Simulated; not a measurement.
# Gd2Pt4, PBE: a self-consistent calculation at fixed positions

Program: an electronic-structure code (development build), plane waves with its own PAW datasets. The cell is a known structure type with other elements put in, then strained and with its atoms displaced. It was generated, and needn't be a real material.

## Input

Lengths are in Å, energies in eV and positions fractional. Keys for the starting density, mixing and convergence are left out.

```yaml
crystal:
  lattice:
    - [0.025041, 3.827248, 3.772928]
    - [3.752503, -0.031439, 3.829409]
    - [3.731477, 3.862701, -0.010412]
  atoms:
    - { symbol: Gd, position: [0.978135, 0.012538, 0.996138] }
    - { symbol: Gd, position: [0.263578, 0.230685, 0.261892] }
    - { symbol: Pt, position: [0.639344, 0.685919, 0.599539] }
    - { symbol: Pt, position: [0.153165, 0.652857, 0.587188] }
    - { symbol: Pt, position: [0.569278, 0.586786, 0.201917] }
    - { symbol: Pt, position: [0.723343, 0.040544, 0.657574] }
kpoints:
  mp_grid: { grid: [4, 4, 4], shift: [0.0, 0.0, 0.0] }
magnetization:
  spin_polarized: false
scf:
  occupations: { method: fermi_dirac }
  lower_state_search: "off"
hamiltonian:
  pseudopotentials: { kind: paw }
  xc: pbe
basis:
  ecutwfc: 420
```

## Result

- Free energy: -68743.1763 eV per cell, -11457.1961 eV per atom (its zero depends on the PAW datasets)
- Energy extrapolated to zero smearing: -68742.3643 eV per cell
- Valence electrons: 108
- k-points at the start of the run: 36
- Spin: not polarised

Electrons near each atom are the smooth valence density's integral over a sphere (radii in Å: Gd 1.40, Pt 1.40). The spheres may overlap, only waves up to 11 Å⁻¹ are summed, and the values aren't ionic charges.

| Atom | Electrons |
|---|---|
| Gd 1 | 16.03 |
| Gd 2 | 16.02 |
| Pt 3 | 17.31 |
| Pt 4 | 17.90 |
| Pt 5 | 17.53 |
| Pt 6 | 17.62 |

Long-wave Fourier components of the smooth valence density, as the integral over the cell of the density times exp(-iG·r), in electrons:

| h k l | d, Å | Re | Im |
|---|---|---|---|
| 0 1 0 | 4.427 | 3.23 | 13.7 |
| 0 0 1 | 4.393 | -14.4 | 0.65 |
| 1 1 1 | 4.380 | -5.61 | -5.18 |
| 1 0 0 | 4.340 | -3.79 | 7.41 |
| 1 0 1 | 3.860 | -7.77 | 8.16 |
| 1 1 0 | 3.806 | 6.96 | 3.05 |
| 0 1 1 | 3.729 | -3.07 | -1.95 |
| 0 1 -1 | 2.734 | 21.8 | -21.4 |
| 2 1 1 | 2.687 | 15.0 | 4.16 |
| 1 1 2 | 2.684 | 18.3 | 1.50 |
| 1 -1 0 | 2.680 | 23.7 | 12.8 |
| 1 2 1 | 2.680 | 20.4 | 5.36 |
| 1 0 -1 | 2.647 | 21.4 | -8.49 |
| 1 -1 1 | 2.330 | 3.74 | -21.7 |

This state isn't known to be the ground state. Spin polarisation was switched off, and a magnetic state may lie much lower.
